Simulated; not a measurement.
# As2Mn2O7, a composed functional: a self-consistent calculation at fixed positions

Program: an electronic-structure code (development build), plane waves with its own PAW datasets. The cell is strained, with displaced atoms. It was generated, and needn't be a real material.

## Input

Lengths are in Å, energies in eV and positions fractional. Keys for the starting density, mixing and convergence are left out.

```yaml
crystal:
  lattice:
    - [3.301174, 4.318799, 0.012243]
    - [3.328452, -4.339813, -0.025492]
    - [1.048282, -0.023474, -4.681787]
  atoms:
    - { symbol: As, position: [0.772121, 0.780479, 0.405157] }
    - { symbol: As, position: [0.233897, 0.229062, 0.597232] }
    - { symbol: Mn, position: [0.685968, 0.303937, 0.997598] }
    - { symbol: Mn, position: [0.305469, 0.70134, 0.003511] }
    - { symbol: O, position: [0.605393, 0.602696, 0.732153] }
    - { symbol: O, position: [0.399305, 0.391362, 0.287358] }
    - { symbol: O, position: [0.992833, 0.998174, 0.512414] }
    - { symbol: O, position: [0.612304, 0.918008, 0.221002] }
    - { symbol: O, position: [0.089365, 0.382172, 0.778162] }
    - { symbol: O, position: [0.364947, 0.064304, 0.783281] }
    - { symbol: O, position: [0.908973, 0.605717, 0.229465] }
kpoints:
  mp_grid: { grid: [4, 4, 4], shift: [0.0, 0.0, 0.0] }
magnetization:
  spin_polarized: false
scf:
  occupations: { method: cold, width: 0.0221 }
  lower_state_search: "off"
hamiltonian:
  pseudopotentials: { kind: paw }
  xc: { exchange: { slater: 0.45, rpbe: 0.55 }, correlation: pbe }
basis:
  ecutwfc: 420
```

## Result

- Free energy: -21242.4597 eV per cell, -1931.1327 eV per atom (its zero depends on the PAW datasets)
- Energy extrapolated to zero smearing: -21242.4601 eV per cell
- Valence electrons: 102
- k-points at the start of the run: 36
- Spin: not polarised

Electrons near each atom are the smooth valence density's integral over a sphere (radii in Å: As 1.40, Mn 1.40, O 0.95). The spheres may overlap, only waves up to 11 Å⁻¹ are summed, and the values aren't ionic charges.

| Atom | Electrons |
|---|---|
| As 1 | 17.64 |
| As 2 | 18.11 |
| Mn 3 | 14.17 |
| Mn 4 | 14.19 |
| O 5 | 5.73 |
| O 6 | 5.81 |
| O 7 | 6.00 |
| O 8 | 5.90 |
| O 9 | 5.89 |
| O 10 | 5.95 |
| O 11 | 5.81 |

Long-wave Fourier components of the smooth valence density, as its integral over the cell times exp(-iG·r), in electrons:

| h k l | d, Å | Re | Im |
|---|---|---|---|
| 0 1 0 | 5.192 | -5.91 | 0.15 |
| 1 0 0 | 5.170 | -8.26 | -0.45 |
| 0 0 1 | 4.680 | 1.67 | 0.55 |
| 1 -1 0 | 4.329 | 13.9 | -0.69 |
| 0 1 1 | 3.841 | 4.21 | 0.66 |
| 1 0 1 | 3.809 | 3.96 | 0.25 |
| 1 1 0 | 3.233 | -9.12 | -0.07 |
| 1 0 -1 | 3.207 | -30.2 | -1.10 |
| 0 1 -1 | 3.198 | -28.3 | -0.06 |
| 1 -1 -1 | 3.192 | -40.5 | -2.01 |
| 1 -1 1 | 3.164 | -39.5 | 0.20 |
| 1 1 1 | 2.986 | 43.5 | -1.17 |
| 1 -2 0 | 2.640 | 15.5 | 1.73 |
| 2 -1 0 | 2.631 | 14.3 | 1.45 |

This state isn't known to be the ground state.
